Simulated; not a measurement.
# Fe2P2, PBE: a self-consistent calculation at fixed positions

Program: an electronic-structure code (development build), plane waves with its own PAW datasets. The cell is a known structure type with other elements put in, at an estimated volume. It was generated, and needn't be a real material.

## Input

Lengths are in Å, energies in eV and positions fractional. Keys for the starting density, mixing and convergence are left out.

```yaml
crystal:
  lattice:
    - [5.02101212, 2.51050606, 2.51050606]
    - [2.51050606, 5.02101212, 2.51050606]
    - [2.51050606, 2.51050606, 5.02101212]
  atoms:
    - { symbol: Fe, position: [0.0, 0.0, 0.0], spin: 5.0 }
    - { symbol: Fe, position: [0.5, 0.5, 0.5], spin: 5.0 }
    - { symbol: P, position: [0.25, 0.25, 0.25] }
    - { symbol: P, position: [0.75, 0.75, 0.75] }
kpoints:
  mp_grid: { grid: [6, 6, 6], shift: [0.5, 0.5, 0.5] }
magnetization:
  spin_polarized: true
scf:
  occupations: { method: fermi_dirac }
hamiltonian:
  pseudopotentials: { kind: paw }
  xc: pbe
basis:
  ecutwfc: 420
```

## Result

- Free energy: -10471.7688 eV per cell, -2617.9422 eV per atom (its zero depends on the PAW datasets)
- Energy extrapolated to zero smearing: -10471.6702 eV per cell
- Valence electrons: 42
- k-points at the start of the run: 28
- Spin: collinear
- Total spin moment of the cell: about 5.4 μB

Electrons near each atom are the smooth valence density's integral over a sphere (radii in Å: Fe 1.40, P 1.39). The spheres may overlap, only waves up to 11 Å⁻¹ are summed, and the values aren't ionic charges. The spin moments are the program's own, from other spheres that don't overlap.

| Atom | Electrons | Spin moment, μB |
|---|---|---|
| Fe 1 | 15.44 | 2.63 |
| Fe 2 | 15.44 | 2.63 |
| P 3 | 4.53 | -0.03 |
| P 4 | 4.53 | -0.03 |

Long-wave Fourier components of the smooth valence density, as its integral over the cell times exp(-iG·r), in electrons:

| h k l | d, Å | Re | Im |
|---|---|---|---|
| 1 0 1 | 2.899 | 19.0 | 0.00 |
| 0 1 1 | 2.899 | 19.0 | 0.00 |
| 1 1 0 | 2.899 | 19.0 | 0.00 |
| 2 2 2 | 2.899 | 19.1 | 0.00 |
| 1 1 2 | 2.510 | 22.3 | 0.00 |
| 1 2 1 | 2.510 | 22.3 | 0.00 |
| 2 1 1 | 2.510 | 22.3 | 0.00 |
| 0 1 -1 | 1.775 | 14.9 | 0.00 |
| 1 0 -1 | 1.775 | 14.9 | 0.00 |
| 1 -1 0 | 1.775 | 14.9 | 0.00 |
| 2 3 3 | 1.775 | 14.9 | 0.00 |
| 3 3 2 | 1.775 | 14.9 | 0.00 |
| 3 2 3 | 1.775 | 14.9 | 0.00 |
| 0 0 2 | 1.514 | 12.5 | 0.00 |

This state isn't known to be the ground state.
